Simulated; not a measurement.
# Rb2O6N2, PBE: a self-consistent calculation at fixed positions

Program: an electronic-structure code (development build), plane waves with its own PAW datasets. The cell matches entry 2106532 of the Crystallography Open Database, at 1.013 times its volume per atom.

## Input

Lengths are in Å, energies in eV and positions fractional. Keys for the starting density, mixing and convergence are left out.

```yaml
crystal:
  lattice:
    - [5.691296, 0.0, 0.0]
    - [0.0, 5.203212, 0.0]
    - [0.0, 0.0, 4.81857]
  atoms:
    - { symbol: Rb, position: [0.0, 0.5, 0.6] }
    - { symbol: Rb, position: [0.5, 0.0, 0.4] }
    - { symbol: O, position: [0.0, 0.0, 0.26] }
    - { symbol: O, position: [0.5, 0.5, 0.74] }
    - { symbol: O, position: [0.19, 0.0, 0.87] }
    - { symbol: O, position: [0.81, 0.0, 0.87] }
    - { symbol: O, position: [0.69, 0.5, 0.13] }
    - { symbol: O, position: [0.31, 0.5, 0.13] }
    - { symbol: "N", position: [0.0, 0.0, 0.0] }
    - { symbol: "N", position: [0.5, 0.5, 0.0] }
kpoints:
  mp_grid: { grid: [3, 4, 4], shift: [0.0, 0.0, 0.5] }
magnetization:
  spin_polarized: false
scf:
  occupations: { method: fermi_dirac }
  lower_state_search: "off"
hamiltonian:
  pseudopotentials: { kind: paw }
  xc: pbe
basis:
  ecutwfc: 420
```

## Result

- Free energy: -10702.1196 eV per cell, -1070.2120 eV per atom (its zero depends on the PAW datasets)
- Energy extrapolated to zero smearing: -10702.1196 eV per cell
- Valence electrons: 64
- k-points at the start of the run: 12
- Spin: not polarised

Electrons near each atom are the smooth valence density's integral over a sphere (radii in Å: Rb 1.40, O 0.95, N 1.02). The spheres may overlap, only waves up to 11 Å⁻¹ are summed, and the values aren't ionic charges.

| Atom | Electrons |
|---|---|
| Rb 1 | 7.48 |
| Rb 2 | 7.48 |
| O 3 | 5.99 |
| O 4 | 5.99 |
| O 5 | 5.99 |
| O 6 | 5.99 |
| O 7 | 5.99 |
| O 8 | 5.99 |
| N 9 | 6.78 |
| N 10 | 6.78 |

Long-wave Fourier components of the smooth valence density, as the integral over the cell of the density times exp(-iG·r), in electrons:

| h k l | d, Å | Re | Im |
|---|---|---|---|
| 0 0 1 | 4.819 | 11.5 | 0.00 |
| 1 1 0 | 3.840 | 13.6 | 0.00 |
| 1 -1 0 | 3.840 | 13.6 | 0.00 |
| 1 0 1 | 3.678 | 0.00 | 1.60 |
| 1 0 -1 | 3.678 | 0.00 | -1.60 |
| 0 1 1 | 3.535 | 0.00 | -1.49 |
| 0 1 -1 | 3.535 | 0.00 | 1.49 |
| 1 1 1 | 3.003 | 16.3 | 0.00 |
| 1 1 -1 | 3.003 | 16.3 | 0.00 |
| 1 -1 1 | 3.003 | 16.3 | 0.00 |
| 1 -1 -1 | 3.003 | 16.3 | 0.00 |
| 2 0 0 | 2.846 | 9.06 | 0.00 |
| 0 2 0 | 2.602 | 36.0 | 0.00 |
| 2 0 1 | 2.450 | -8.33 | 0.00 |

This state isn't known to be the ground state.
